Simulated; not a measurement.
# Sr2Al4, r2SCAN: a self-consistent calculation at fixed positions

Program: an electronic-structure code (development build), plane waves with its own PAW datasets. The cell is a known structure type with other elements put in, at an estimated volume. It was generated, and needn't be a real material.

## Input

Lengths are in Å, energies in eV and positions fractional. Keys for the starting density, mixing and convergence are left out.

```yaml
crystal:
  lattice:
    - [0.0, 4.159162, 4.159162]
    - [4.159162, 0.0, 4.159162]
    - [4.159162, 4.159162, 0.0]
  atoms:
    - { symbol: Sr, position: [0.125, 0.125, 0.125] }
    - { symbol: Sr, position: [0.875, 0.875, 0.875] }
    - { symbol: Al, position: [0.5, 0.5, 0.5] }
    - { symbol: Al, position: [0.0, 0.5, 0.5] }
    - { symbol: Al, position: [0.5, 0.5, 0.0] }
    - { symbol: Al, position: [0.5, 0.0, 0.5] }
kpoints:
  mp_grid: { grid: [4, 4, 4], shift: [0.0, 0.0, 0.0] }
magnetization:
  spin_polarized: false
scf:
  occupations: { method: fermi_dirac }
  lower_state_search: "off"
hamiltonian:
  pseudopotentials: { kind: paw }
  xc: r2scan
basis:
  ecutwfc: 500
```

## Result

- Free energy: -9273.6819 eV per cell, -1545.6137 eV per atom (its zero depends on the PAW datasets)
- Energy extrapolated to zero smearing: -9273.6258 eV per cell
- Valence electrons: 32
- k-points at the start of the run: 8
- Spin: not polarised

Electrons near each atom are the smooth valence density's integral over a sphere (radii in Å: Sr 1.40, Al 1.40). The spheres may overlap, only waves up to 11 Å⁻¹ are summed, and the values aren't ionic charges.

| Atom | Electrons |
|---|---|
| Sr 1 | 8.10 |
| Sr 2 | 8.10 |
| Al 3 | 1.94 |
| Al 4 | 1.94 |
| Al 5 | 1.94 |
| Al 6 | 1.94 |

Long-wave Fourier components of the smooth valence density, as its integral over the cell times exp(-iG·r), in electrons:

| h k l | d, Å | Re | Im |
|---|---|---|---|
| 0 0 1 | 4.803 | 6.62 | 0.00 |
| 0 1 0 | 4.803 | 6.62 | 0.00 |
| 1 0 0 | 4.803 | 6.62 | 0.00 |
| 1 1 1 | 4.803 | -6.62 | 0.00 |
| 0 1 -1 | 2.941 | 8.91 | 0.00 |
| 1 0 -1 | 2.941 | 8.91 | 0.00 |
| 1 1 2 | 2.941 | -8.91 | 0.00 |
| 1 2 1 | 2.941 | -8.91 | 0.00 |
| 1 -1 0 | 2.941 | 8.91 | 0.00 |
| 2 1 1 | 2.941 | -8.91 | 0.00 |
| 0 1 2 | 2.508 | -5.38 | 0.00 |
| 0 2 1 | 2.508 | -5.38 | 0.00 |
| 1 0 2 | 2.508 | -5.38 | 0.00 |
| 1 1 -1 | 2.508 | 5.38 | 0.00 |

This state isn't known to be the ground state.
